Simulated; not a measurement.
# IrScSr2O6, PBE +U with spin-orbit coupling: a self-consistent calculation at fixed positions

Program: an electronic-structure code (development build), plane waves with its own PAW datasets. The cell is a known structure type with other elements put in, at an estimated volume. It was generated, and needn't be a real material.

## Input

Lengths are in Å, energies in eV and positions fractional. Keys for the starting density, mixing and convergence are left out.

```yaml
crystal:
  lattice:
    - [0.0, 4.0440163, 4.0440163]
    - [4.0440163, 0.0, 4.0440163]
    - [4.0440163, 4.0440163, 0.0]
  atoms:
    - { symbol: Ir, position: [0.0, 0.0, 0.0] }
    - { symbol: Sc, position: [0.5, 0.5, 0.5] }
    - { symbol: Sr, position: [0.25, 0.25, 0.25] }
    - { symbol: Sr, position: [0.75, 0.75, 0.75] }
    - { symbol: O, position: [0.762115659, 0.237884341, 0.237884341] }
    - { symbol: O, position: [0.237884341, 0.762115659, 0.762115659] }
    - { symbol: O, position: [0.237884341, 0.762115659, 0.237884341] }
    - { symbol: O, position: [0.762115659, 0.237884341, 0.762115659] }
    - { symbol: O, position: [0.237884341, 0.237884341, 0.762115659] }
    - { symbol: O, position: [0.762115659, 0.762115659, 0.237884341] }
kpoints:
  mp_grid: { grid: [4, 4, 4], shift: [0.0, 0.0, 0.0] }
magnetization:
  noncollinear: true
  spin_orbit: true
scf:
  occupations: { method: fermi_dirac, width: 0.0845 }
hamiltonian:
  pseudopotentials: { kind: paw_fr }
  xc: pbe
  hubbard:
    projectors: all-electron-ortho-atomic
    sites: [{ species: Ir, l: d, u_eff: 3.96 }]
basis:
  ecutwfc: 420
```

## Result

- Free energy: -24603.0928 eV per cell, -2460.3093 eV per atom (its zero depends on the PAW datasets)
- Energy extrapolated to zero smearing: -24603.0848 eV per cell
- Valence electrons: 84
- k-points at the start of the run: 8
- Spin: spinor wavefunctions, with every site's spin moment under 0.01 μB

Electrons near each atom are the smooth valence density's integral over a sphere (radii in Å: Ir 1.40, Sc 1.40, Sr 1.40, O 0.95). The spheres may overlap, only waves up to 11 Å⁻¹ are summed, and the values aren't ionic charges.

| Atom | Electrons |
|---|---|
| Ir 1 | 16.99 |
| Sc 2 | 9.98 |
| Sr 3 | 7.99 |
| Sr 4 | 7.99 |
| O 5 | 5.73 |
| O 6 | 5.73 |
| O 7 | 5.73 |
| O 8 | 5.73 |
| O 9 | 5.73 |
| O 10 | 5.73 |

Eigenvalues of the Hubbard occupation matrices (spin and orbital together):

- Ir 1 5d: 0.47 0.47 0.47 0.47 0.49 0.49 0.98 0.98 0.98 0.98

Long-wave Fourier components of the smooth valence density, as the integral over the cell of the density times exp(-iG·r), in electrons:

| h k l | d, Å | Re | Im |
|---|---|---|---|
| 0 0 1 | 4.670 | 7.22 | 0.00 |
| 0 1 0 | 4.670 | 7.22 | 0.00 |
| 1 0 0 | 4.670 | 7.22 | 0.00 |
| 1 1 1 | 4.670 | 7.22 | 0.00 |
| 0 1 1 | 4.044 | 18.0 | 0.00 |
| 1 0 1 | 4.044 | 18.0 | 0.00 |
| 1 1 0 | 4.044 | 18.0 | 0.00 |
| 0 1 -1 | 2.860 | 15.4 | 0.00 |
| 1 0 -1 | 2.860 | 15.4 | 0.00 |
| 1 1 2 | 2.860 | 15.4 | 0.00 |
| 1 2 1 | 2.860 | 15.4 | 0.00 |
| 1 -1 0 | 2.860 | 15.4 | 0.00 |
| 2 1 1 | 2.860 | 15.4 | 0.00 |
| 0 1 2 | 2.439 | 1.98 | 0.00 |

This state isn't known to be the ground state.
